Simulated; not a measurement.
# Be6O6Lu3Pb6, a composed functional: a self-consistent calculation at fixed positions

Program: an electronic-structure code (development build), plane waves with its own PAW datasets. The cell is a stack of two films. It was generated, and needn't be a real material.

## Input

Lengths are in Å, energies in eV and positions fractional. Keys for the starting density, mixing and convergence are left out.

```yaml
crystal:
  lattice:
    - [3.174358, -0.01271, 0.00705]
    - [-0.016043, 3.888257, -0.035218]
    - [0.061607, -0.243828, 27.536016]
  atoms:
    - { symbol: Be, position: [0.135748, 0.079395, 0.02556] }
    - { symbol: Be, position: [0.665085, 0.07495, 0.101252] }
    - { symbol: Be, position: [0.152705, 0.062586, 0.177565] }
    - { symbol: Be, position: [0.618427, 0.563104, 0.050837] }
    - { symbol: Be, position: [0.11756, 0.556177, 0.126215] }
    - { symbol: Be, position: [0.630506, 0.572171, 0.203097] }
    - { symbol: O, position: [0.16246, 0.447039, 0.025419] }
    - { symbol: O, position: [0.67313, 0.465668, 0.101114] }
    - { symbol: O, position: [0.13247, 0.442931, 0.17699] }
    - { symbol: O, position: [0.623232, 0.959006, 0.049808] }
    - { symbol: O, position: [0.158941, 0.952345, 0.128183] }
    - { symbol: O, position: [0.638984, 0.963208, 0.204086] }
    - { symbol: Lu, position: [0.116645, 0.116476, 0.445731] }
    - { symbol: Lu, position: [0.638568, 0.614654, 0.692703] }
    - { symbol: Lu, position: [0.090475, 0.111998, 0.941557] }
    - { symbol: Pb, position: [0.106961, 0.101794, 0.280261] }
    - { symbol: Pb, position: [0.641777, 0.62172, 0.527936] }
    - { symbol: Pb, position: [0.133842, 0.09206, 0.772116] }
    - { symbol: Pb, position: [0.613552, 0.620581, 0.36196] }
    - { symbol: Pb, position: [0.121017, 0.105061, 0.609142] }
    - { symbol: Pb, position: [0.636733, 0.607322, 0.858106] }
kpoints:
  mp_grid: { grid: [6, 5, 1], shift: [0.5, 0.5, 0.5] }
magnetization:
  spin_polarized: false
scf:
  occupations: { method: fermi_dirac }
  lower_state_search: "off"
hamiltonian:
  pseudopotentials: { kind: paw }
  xc: { exchange: r2scan, correlation: pbe }
basis:
  ecutwfc: 500
```

## Result

- Free energy: -119721.0070 eV per cell, -5701.0003 eV per atom (its zero depends on the PAW datasets)
- Energy extrapolated to zero smearing: -119720.8611 eV per cell
- Valence electrons: 207
- k-points at the start of the run: 15
- Spin: not polarised

Electrons near each atom are the smooth valence density's integral over a sphere (radii in Å: Be 1.31, O 0.95, Lu 1.40, Pb 1.40). The spheres may overlap, only waves up to 11 Å⁻¹ are summed, and the values aren't ionic charges.

| Atom | Electrons |
|---|---|
| Be 1 | 4.04 |
| Be 2 | 4.82 |
| Be 3 | 5.49 |
| Be 4 | 5.08 |
| Be 5 | 5.16 |
| Be 6 | 3.23 |
| O 7 | 5.91 |
| O 8 | 6.09 |
| O 9 | 6.05 |
| O 10 | 6.02 |
| O 11 | 6.06 |
| O 12 | 5.88 |
| Lu 13 | 22.79 |
| Lu 14 | 22.80 |
| Lu 15 | 22.89 |
| Pb 16 | 11.99 |
| Pb 17 | 12.07 |
| Pb 18 | 12.06 |
| Pb 19 | 12.07 |
| Pb 20 | 12.06 |
| Pb 21 | 12.03 |

Long-wave Fourier components of the smooth valence density, as its integral over the cell times exp(-iG·r), in electrons:

| h k l | d, Å | Re | Im |
|---|---|---|---|
| 0 0 1 | 27.532 | -1.24 | 6.52 |
| 0 0 2 | 13.766 | 7.98 | 0.32 |
| 0 0 3 | 9.178 | 5.31 | -9.56 |
| 0 0 4 | 6.883 | 0.41 | 30.1 |
| 0 0 5 | 5.506 | -15.7 | -0.82 |
| 0 0 6 | 4.589 | -6.73 | 7.31 |
| 0 0 7 | 3.933 | 4.12 | 1.54 |
| 0 1 0 | 3.888 | 16.7 | -11.1 |
| 0 1 -1 | 3.859 | 13.7 | 4.30 |
| 0 1 1 | 3.840 | -4.61 | -18.3 |
| 0 1 -2 | 3.759 | 0.51 | -31.8 |
| 0 1 2 | 3.724 | 26.3 | -2.90 |
| 0 1 -3 | 3.603 | -13.1 | -8.89 |
| 0 1 3 | 3.557 | 2.72 | 14.5 |

This state isn't known to be the ground state.
